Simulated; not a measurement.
# K2In2Te4, PBE: a self-consistent calculation at fixed positions

Program: an electronic-structure code (development build), plane waves with its own PAW datasets. The cell matches entry 2001367 of the Crystallography Open Database, at 1.049 times its volume per atom.

## Input

Lengths are in Å, energies in eV and positions fractional. Keys for the starting density, mixing and convergence are left out.

```yaml
crystal:
  lattice:
    - [-4.368582, 4.368582, 3.715175]
    - [4.368582, -4.368582, 3.715175]
    - [4.368582, 4.368582, -3.715175]
  atoms:
    - { symbol: K, position: [0.25, 0.25, 0.0] }
    - { symbol: K, position: [0.75, 0.75, 0.0] }
    - { symbol: In, position: [0.75, 0.25, 0.5] }
    - { symbol: In, position: [0.25, 0.75, 0.5] }
    - { symbol: Te, position: [0.17544, 0.32456, 0.5] }
    - { symbol: Te, position: [0.32456, 0.82456, 0.14912] }
    - { symbol: Te, position: [0.82456, 0.67544, 0.5] }
    - { symbol: Te, position: [0.67544, 0.17544, 0.85088] }
kpoints:
  mp_grid: { grid: [3, 3, 3], shift: [0.5, 0.5, 0.5] }
magnetization:
  spin_polarized: false
scf:
  occupations: { method: fermi_dirac, width: 0.0163 }
  lower_state_search: "off"
hamiltonian:
  pseudopotentials: { kind: paw }
  xc: pbe
basis:
  ecutwfc: 420
```

## Result

- Free energy: -42196.7579 eV per cell, -5274.5947 eV per atom (its zero depends on the PAW datasets)
- Energy extrapolated to zero smearing: -42196.7579 eV per cell
- Valence electrons: 108
- k-points at the start of the run: 6
- Spin: not polarised

Electrons near each atom are the smooth valence density's integral over a sphere (radii in Å: K 1.40, In 1.40, Te 1.40). The spheres may overlap, only waves up to 11 Å⁻¹ are summed, and the values aren't ionic charges.

| Atom | Electrons |
|---|---|
| K 1 | 7.82 |
| K 2 | 7.82 |
| In 3 | 11.40 |
| In 4 | 11.40 |
| Te 5 | 14.12 |
| Te 6 | 14.12 |
| Te 7 | 14.12 |
| Te 8 | 14.12 |

Long-wave Fourier components of the smooth valence density, as its integral over the cell times exp(-iG·r), in electrons:

| h k l | d, Å | Re | Im |
|---|---|---|---|
| 0 0 1 | 6.178 | -18.5 | 0.00 |
| 1 -1 0 | 6.178 | -18.5 | 0.00 |
| 1 -1 1 | 4.369 | 3.56 | 0.00 |
| 1 -1 -1 | 4.369 | 3.56 | 0.00 |
| 1 1 -1 | 3.715 | 15.1 | 0.00 |
| 0 1 1 | 3.458 | 30.4 | 0.00 |
| 0 1 -2 | 3.458 | -30.4 | 0.00 |
| 1 0 1 | 3.458 | -30.4 | 0.00 |
| 1 0 -2 | 3.458 | 30.4 | 0.00 |
| 1 -2 0 | 3.458 | -30.4 | 0.00 |
| 1 -2 1 | 3.458 | 30.4 | 0.00 |
| 2 -1 0 | 3.458 | 30.4 | 0.00 |
| 2 -1 -1 | 3.458 | -30.4 | 0.00 |
| 0 2 -1 | 3.184 | -2.86 | 0.00 |

This state isn't known to be the ground state.
